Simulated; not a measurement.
# Ga2O6La2, r2SCAN: a self-consistent calculation at fixed positions

Program: an electronic-structure code (development build), plane waves with its own PAW datasets. The cell is strained, with displaced atoms. It was generated, and needn't be a real material.

## Input

Lengths are in Å, energies in eV and positions fractional. Keys for the starting density, mixing and convergence are left out.

```yaml
crystal:
  lattice:
    - [2.804073, 1.618223, 4.480504]
    - [-2.839826, 1.620243, 4.501912]
    - [-0.016127, -3.147275, 4.458624]
  atoms:
    - { symbol: Ga, position: [0.001173, 0.006518, 0.001444] }
    - { symbol: Ga, position: [0.500416, 0.49934, 0.507359] }
    - { symbol: O, position: [0.812629, 0.69057, 0.245874] }
    - { symbol: O, position: [0.257278, 0.79487, 0.699215] }
    - { symbol: O, position: [0.696522, 0.247801, 0.806154] }
    - { symbol: O, position: [0.198509, 0.310634, 0.742138] }
    - { symbol: O, position: [0.749167, 0.202608, 0.298132] }
    - { symbol: O, position: [0.296977, 0.755299, 0.201467] }
    - { symbol: La, position: [0.24872, 0.246212, 0.250205] }
    - { symbol: La, position: [0.763616, 0.747244, 0.743657] }
kpoints:
  mp_grid: { grid: [4, 4, 4], shift: [0.0, 0.0, 0.0] }
magnetization:
  spin_polarized: false
scf:
  occupations: { method: fermi_dirac, width: 0.074 }
  lower_state_search: "off"
hamiltonian:
  pseudopotentials: { kind: paw }
  xc: r2scan
basis:
  ecutwfc: 500
```

## Result

- Free energy: -23535.2595 eV per cell, -2353.5260 eV per atom (its zero depends on the PAW datasets)
- Energy extrapolated to zero smearing: -23535.2595 eV per cell
- Valence electrons: 84
- k-points at the start of the run: 36
- Spin: not polarised

Electrons near each atom are the smooth valence density's integral over a sphere (radii in Å: Ga 1.40, O 0.95, La 1.40). The spheres may overlap, only waves up to 11 Å⁻¹ are summed, and the values aren't ionic charges.

| Atom | Electrons |
|---|---|
| Ga 1 | 12.92 |
| Ga 2 | 13.01 |
| O 3 | 5.76 |
| O 4 | 5.76 |
| O 5 | 5.77 |
| O 6 | 5.78 |
| O 7 | 5.77 |
| O 8 | 5.76 |
| La 9 | 8.11 |
| La 10 | 8.09 |

Long-wave Fourier components of the smooth valence density, as the integral over the cell of the density times exp(-iG·r), in electrons:

| h k l | d, Å | Re | Im |
|---|---|---|---|
| 0 1 0 | 4.588 | -0.61 | -0.42 |
| 1 0 0 | 4.567 | 0.79 | -0.28 |
| 1 1 1 | 4.480 | -0.54 | -0.13 |
| 0 0 1 | 4.473 | -0.20 | 0.25 |
| 0 1 1 | 3.935 | 17.9 | -1.57 |
| 1 1 0 | 3.913 | 18.0 | 0.12 |
| 1 0 1 | 3.912 | 17.9 | -0.50 |
| 1 -1 0 | 2.822 | 14.1 | -0.41 |
| 1 2 1 | 2.781 | 16.5 | -1.25 |
| 0 1 -1 | 2.770 | 15.1 | 0.39 |
| 1 0 -1 | 2.768 | 14.7 | 1.13 |
| 2 1 1 | 2.763 | 16.4 | -1.21 |
| 1 1 2 | 2.729 | 16.0 | -0.63 |
| 0 2 1 | 2.396 | -9.28 | -0.54 |

This state isn't known to be the ground state.
